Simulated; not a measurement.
# Na12Hg3P6, r2SCAN: a self-consistent calculation at fixed positions

Program: an electronic-structure code (development build), plane waves with its own PAW datasets. The cell is a slab in vacuum. It was generated, and needn't be a real material.

## Input

Lengths are in Å, energies in eV and positions fractional. Keys for the starting density, mixing and convergence are left out.

```yaml
crystal:
  lattice:
    - [8.855476, 0.0, 0.0]
    - [-1.362966, -4.735701, 0.0]
    - [0.0, 0.0, 24.737669]
  atoms:
    - { symbol: Na, position: [0.662227, 0.041598, 0.039362] }
    - { symbol: Na, position: [0.747421, 0.682707, 0.230092] }
    - { symbol: Na, position: [0.799557, 0.138337, 0.390768] }
    - { symbol: Na, position: [0.430889, 0.429494, 0.11822] }
    - { symbol: Na, position: [0.503644, 0.064465, 0.29403] }
    - { symbol: Na, position: [0.596185, 0.538753, 0.450223] }
    - { symbol: Hg, position: [0.064408, 0.786365, 0.092386] }
    - { symbol: Hg, position: [0.116136, 0.326794, 0.255013] }
    - { symbol: Hg, position: [0.213744, 0.823527, 0.421505] }
    - { symbol: P, position: [0.319255, 0.938516, 0.080929] }
    - { symbol: P, position: [0.387026, 0.405011, 0.233969] }
    - { symbol: P, position: [0.445905, 0.97883, 0.404222] }
    - { symbol: P, position: [0.777822, 0.629135, 0.097611] }
    - { symbol: P, position: [0.835426, 0.180789, 0.268691] }
    - { symbol: P, position: [0.903008, 0.730021, 0.430746] }
    - { symbol: Na, position: [0.24025, 0.32984, 0.021339] }
    - { symbol: Na, position: [0.282807, 0.893492, 0.185856] }
    - { symbol: Na, position: [0.385444, 0.477088, 0.342229] }
    - { symbol: Na, position: [0.878551, 0.173173, 0.156004] }
    - { symbol: Na, position: [0.94142, 0.768029, 0.317252] }
    - { symbol: Na, position: [0.049215, 0.309229, 0.486087] }
kpoints:
  mp_grid: { grid: [2, 4, 1], shift: [0.5, 0.5, 0.0] }
magnetization:
  spin_polarized: false
scf:
  occupations: { method: fermi_dirac }
  lower_state_search: "off"
hamiltonian:
  pseudopotentials: { kind: paw }
  xc: r2scan
basis:
  ecutwfc: 500
```

## Result

- Free energy: -63906.8277 eV per cell, -3043.1823 eV per atom (its zero depends on the PAW datasets)
- Energy extrapolated to zero smearing: -63906.8265 eV per cell
- Valence electrons: 198
- k-points at the start of the run: 4
- Spin: not polarised

Electrons near each atom are the smooth valence density's integral over a sphere (radii in Å: Na 1.40, Hg 1.40, P 1.39). The spheres may overlap, only waves up to 11 Å⁻¹ are summed, and the values aren't ionic charges.

| Atom | Electrons |
|---|---|
| Na 1 | 8.18 |
| Na 2 | 8.35 |
| Na 3 | 8.33 |
| Na 4 | 8.37 |
| Na 5 | 8.35 |
| Na 6 | 8.26 |
| Hg 7 | 18.87 |
| Hg 8 | 18.76 |
| Hg 9 | 18.94 |
| P 10 | 4.78 |
| P 11 | 4.54 |
| P 12 | 5.11 |
| P 13 | 4.37 |
| P 14 | 4.55 |
| P 15 | 4.36 |
| Na 16 | 8.24 |
| Na 17 | 8.39 |
| Na 18 | 8.35 |
| Na 19 | 8.29 |
| Na 20 | 8.33 |
| Na 21 | 8.18 |

Long-wave Fourier components of the smooth valence density, as its integral over the cell times exp(-iG·r), in electrons:

| h k l | d, Å | Re | Im |
|---|---|---|---|
| 0 0 1 | 24.738 | -3.41 | -128 |
| 0 0 2 | 12.369 | -1.63 | 1.85 |
| 1 0 0 | 8.510 | 21.9 | -26.2 |
| 0 0 3 | 8.246 | -1.12 | -44.2 |
| 1 0 1 | 8.047 | -13.6 | -14.9 |
| 1 0 -1 | 8.047 | 15.7 | 12.8 |
| 1 0 2 | 7.011 | -1.62 | -13.7 |
| 1 0 -2 | 7.011 | -0.55 | 4.73 |
| 0 0 4 | 6.184 | 1.48 | -0.91 |
| 1 0 3 | 5.922 | -20.2 | 0.23 |
| 1 0 -3 | 5.922 | -2.98 | 1.79 |
| 1 0 4 | 5.003 | 8.46 | -2.72 |
| 1 0 -4 | 5.003 | 2.08 | 0.21 |
| 0 0 5 | 4.947 | -7.77 | -45.2 |

This state isn't known to be the ground state.
